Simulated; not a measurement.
# Br8O8Sc8, a composed functional: a self-consistent calculation at fixed positions

Program: an electronic-structure code (development build), plane waves with its own PAW datasets. The cell is strained, with displaced atoms. It was generated, and needn't be a real material.

## Input

Lengths are in Å, energies in eV and positions fractional. Keys for the starting density, mixing and convergence are left out.

```yaml
crystal:
  lattice:
    - [7.195719, 0.020436, 0.00071]
    - [0.02276, 8.008893, -0.022944]
    - [0.000869, -0.02524, 8.775683]
  atoms:
    - { symbol: Br, position: [0.112789, 0.113183, 0.174146] }
    - { symbol: Br, position: [0.121666, 0.627955, 0.168038] }
    - { symbol: Br, position: [0.638242, 0.11206, 0.168114] }
    - { symbol: Br, position: [0.628743, 0.629546, 0.159049] }
    - { symbol: Br, position: [0.384234, 0.371814, 0.829548] }
    - { symbol: Br, position: [0.383083, 0.87522, 0.846609] }
    - { symbol: Br, position: [0.889432, 0.37206, 0.820896] }
    - { symbol: Br, position: [0.86301, 0.878089, 0.840722] }
    - { symbol: O, position: [0.376222, 0.378136, 0.480523] }
    - { symbol: O, position: [0.378873, 0.878043, 0.470207] }
    - { symbol: O, position: [0.871705, 0.381015, 0.474339] }
    - { symbol: O, position: [0.875267, 0.857034, 0.473946] }
    - { symbol: O, position: [0.129197, 0.140046, 0.536277] }
    - { symbol: O, position: [0.12441, 0.621426, 0.524412] }
    - { symbol: O, position: [0.618735, 0.119775, 0.535001] }
    - { symbol: O, position: [0.635294, 0.625199, 0.539977] }
    - { symbol: Sc, position: [0.375404, 0.146922, 0.393928] }
    - { symbol: Sc, position: [0.365657, 0.63799, 0.385356] }
    - { symbol: Sc, position: [0.87244, 0.128932, 0.407731] }
    - { symbol: Sc, position: [0.875219, 0.619398, 0.391906] }
    - { symbol: Sc, position: [0.138569, 0.371616, 0.607716] }
    - { symbol: Sc, position: [0.126189, 0.87404, 0.598885] }
    - { symbol: Sc, position: [0.636331, 0.370731, 0.587977] }
    - { symbol: Sc, position: [0.610576, 0.888537, 0.613013] }
kpoints:
  mp_grid: { grid: [3, 3, 2], shift: [0.5, 0.5, 0.0] }
magnetization:
  spin_polarized: false
scf:
  occupations: { method: methfessel_paxton, width: 0.1265 }
  lower_state_search: "off"
hamiltonian:
  pseudopotentials: { kind: paw }
  xc: { exchange: { pbe: 0.11, rpw86: 0.89 }, correlation: lda }
basis:
  ecutwfc: 420
```

## Result

- Free energy: -44927.2863 eV per cell, -1871.9703 eV per atom (its zero depends on the PAW datasets)
- Energy extrapolated to zero smearing: -44927.2863 eV per cell
- Valence electrons: 192
- k-points at the start of the run: 10
- Spin: not polarised

Electrons near each atom are the smooth valence density's integral over a sphere (radii in Å: Br 1.40, O 0.95, Sc 1.40). The spheres may overlap, only waves up to 11 Å⁻¹ are summed, and the values aren't ionic charges.

| Atom | Electrons |
|---|---|
| Br 1 | 6.12 |
| Br 2 | 6.15 |
| Br 3 | 6.11 |
| Br 4 | 6.12 |
| Br 5 | 6.13 |
| Br 6 | 6.11 |
| Br 7 | 6.15 |
| Br 8 | 6.11 |
| O 9 | 5.82 |
| O 10 | 5.78 |
| O 11 | 5.83 |
| O 12 | 5.76 |
| O 13 | 5.80 |
| O 14 | 5.78 |
| O 15 | 5.83 |
| O 16 | 5.73 |
| Sc 17 | 9.78 |
| Sc 18 | 9.68 |
| Sc 19 | 9.73 |
| Sc 20 | 9.91 |
| Sc 21 | 10.02 |
| Sc 22 | 9.67 |
| Sc 23 | 10.05 |
| Sc 24 | 9.84 |

Long-wave Fourier components of the smooth valence density, as the integral over the cell of the density times exp(-iG·r), in electrons:

| h k l | d, Å | Re | Im |
|---|---|---|---|
| 0 0 1 | 8.776 | -83.9 | 0.53 |
| 0 1 0 | 8.009 | 0.06 | -0.69 |
| 1 0 0 | 7.196 | -0.18 | 0.50 |
| 0 1 -1 | 5.933 | -0.36 | 2.30 |
| 0 1 1 | 5.899 | 4.04 | 4.24 |
| 1 0 1 | 5.565 | -0.74 | -0.68 |
| 1 0 -1 | 5.564 | -0.14 | 1.77 |
| 1 1 0 | 5.368 | -2.61 | 0.80 |
| 1 -1 0 | 5.338 | -2.15 | 0.71 |
| 1 1 -1 | 4.587 | 0.27 | 1.74 |
| 1 1 1 | 4.572 | 1.49 | -3.03 |
| 1 -1 1 | 4.568 | 0.00 | 2.91 |
| 1 -1 -1 | 4.552 | 3.92 | 1.92 |
| 0 0 2 | 4.388 | 38.0 | -1.57 |

This state isn't known to be the ground state.
